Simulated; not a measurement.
# Rb4Cr4H8, r2SCAN +U: a self-consistent calculation at fixed positions

Program: an electronic-structure code (development build), plane waves with its own PAW datasets. The cell is a known structure type with other elements put in, at an estimated volume. It was generated, and needn't be a real material.

## Input

Lengths are in Å, energies in eV and positions fractional. Keys for the starting density, mixing and convergence are left out.

```yaml
crystal:
  lattice:
    - [7.275849, 0.0, 0.0]
    - [0.0, 4.376872, 0.0]
    - [0.0, 0.0, 9.318936]
  atoms:
    - { symbol: Rb, position: [0.3828, 0.25, 0.1734] }
    - { symbol: Rb, position: [0.1172, 0.75, 0.6734] }
    - { symbol: Rb, position: [0.8828, 0.25, 0.3266] }
    - { symbol: Rb, position: [0.6172, 0.75, 0.8266] }
    - { symbol: Cr, position: [0.4365, 0.25, 0.5351], spin: 3.0 }
    - { symbol: Cr, position: [0.0635, 0.75, 0.0351], spin: 3.0 }
    - { symbol: Cr, position: [0.9365, 0.25, 0.9649], spin: 3.0 }
    - { symbol: Cr, position: [0.5635, 0.75, 0.4649], spin: 3.0 }
    - { symbol: H, position: [0.2229, 0.25, 0.4822] }
    - { symbol: H, position: [0.2771, 0.75, 0.9822] }
    - { symbol: H, position: [0.7229, 0.25, 0.0178] }
    - { symbol: H, position: [0.7771, 0.75, 0.5178] }
    - { symbol: H, position: [0.1044, 0.75, 0.2056] }
    - { symbol: H, position: [0.3956, 0.25, 0.7056] }
    - { symbol: H, position: [0.6044, 0.75, 0.2944] }
    - { symbol: H, position: [0.8956, 0.25, 0.7944] }
kpoints:
  mp_grid: { grid: [3, 4, 2], shift: [0.5, 0.5, 0.5] }
magnetization:
  spin_polarized: true
scf:
  occupations: { method: fermi_dirac }
hamiltonian:
  pseudopotentials: { kind: paw }
  xc: r2scan
  hubbard:
    sites: [{ species: Cr, l: d, u_eff: 4.55 }]
    projectors: all-electron-ortho-atomic
basis:
  ecutwfc: 500
```

## Result

- Free energy: -26759.5329 eV per cell, -1672.4708 eV per atom (its zero depends on the PAW datasets)
- Energy extrapolated to zero smearing: -26759.5254 eV per cell
- Valence electrons: 100
- k-points at the start of the run: 12 (the crystal's symmetry wasn't imposed)
- Spin: collinear
- Total spin moment of the cell: about 0.0 μB

Electrons near each atom are the smooth valence density's integral over a sphere (radii in Å: Rb 1.40, Cr 1.40, H 0.66). The spheres may overlap, only waves up to 11 Å⁻¹ are summed, and the values aren't ionic charges. The spin moments are the program's own, from other spheres that don't overlap.

| Atom | Electrons | Spin moment, μB |
|---|---|---|
| Rb 1 | 7.48 | 0.00 |
| Rb 2 | 7.48 | 0.00 |
| Rb 3 | 7.48 | 0.00 |
| Rb 4 | 7.48 | 0.00 |
| Cr 5 | 13.48 | 2.68 |
| Cr 6 | 13.48 | -2.68 |
| Cr 7 | 13.48 | 2.68 |
| Cr 8 | 13.48 | -2.68 |
| H 9 | 0.69 | -0.05 |
| H 10 | 0.69 | 0.05 |
| H 11 | 0.69 | -0.05 |
| H 12 | 0.69 | 0.05 |
| H 13 | 0.70 | 0.04 |
| H 14 | 0.70 | -0.04 |
| H 15 | 0.70 | 0.04 |
| H 16 | 0.70 | -0.04 |

Long-wave Fourier components of the smooth valence density, as its integral over the cell times exp(-iG·r), in electrons:

| h k l | d, Å | Re | Im |
|---|---|---|---|
| 1 0 1 | 5.735 | 34.9 | 0.00 |
| 1 0 -1 | 5.735 | 34.9 | 0.00 |
| 0 0 2 | 4.660 | 28.0 | 0.00 |
| 0 1 1 | 3.962 | -6.80 | 0.00 |
| 0 1 -1 | 3.962 | 6.80 | 0.00 |
| 1 0 2 | 3.924 | -19.5 | 0.00 |
| 1 0 -2 | 3.924 | 19.5 | 0.00 |
| 2 0 0 | 3.638 | 28.8 | 0.00 |
| 1 1 1 | 3.479 | 13.6 | 0.00 |
| 1 1 -1 | 3.479 | 13.6 | 0.00 |
| 1 -1 1 | 3.479 | -13.6 | 0.00 |
| 1 -1 -1 | 3.479 | -13.6 | 0.00 |
| 2 0 1 | 3.389 | 7.36 | 0.00 |
| 2 0 -1 | 3.389 | -7.36 | 0.00 |

This state isn't known to be the ground state.
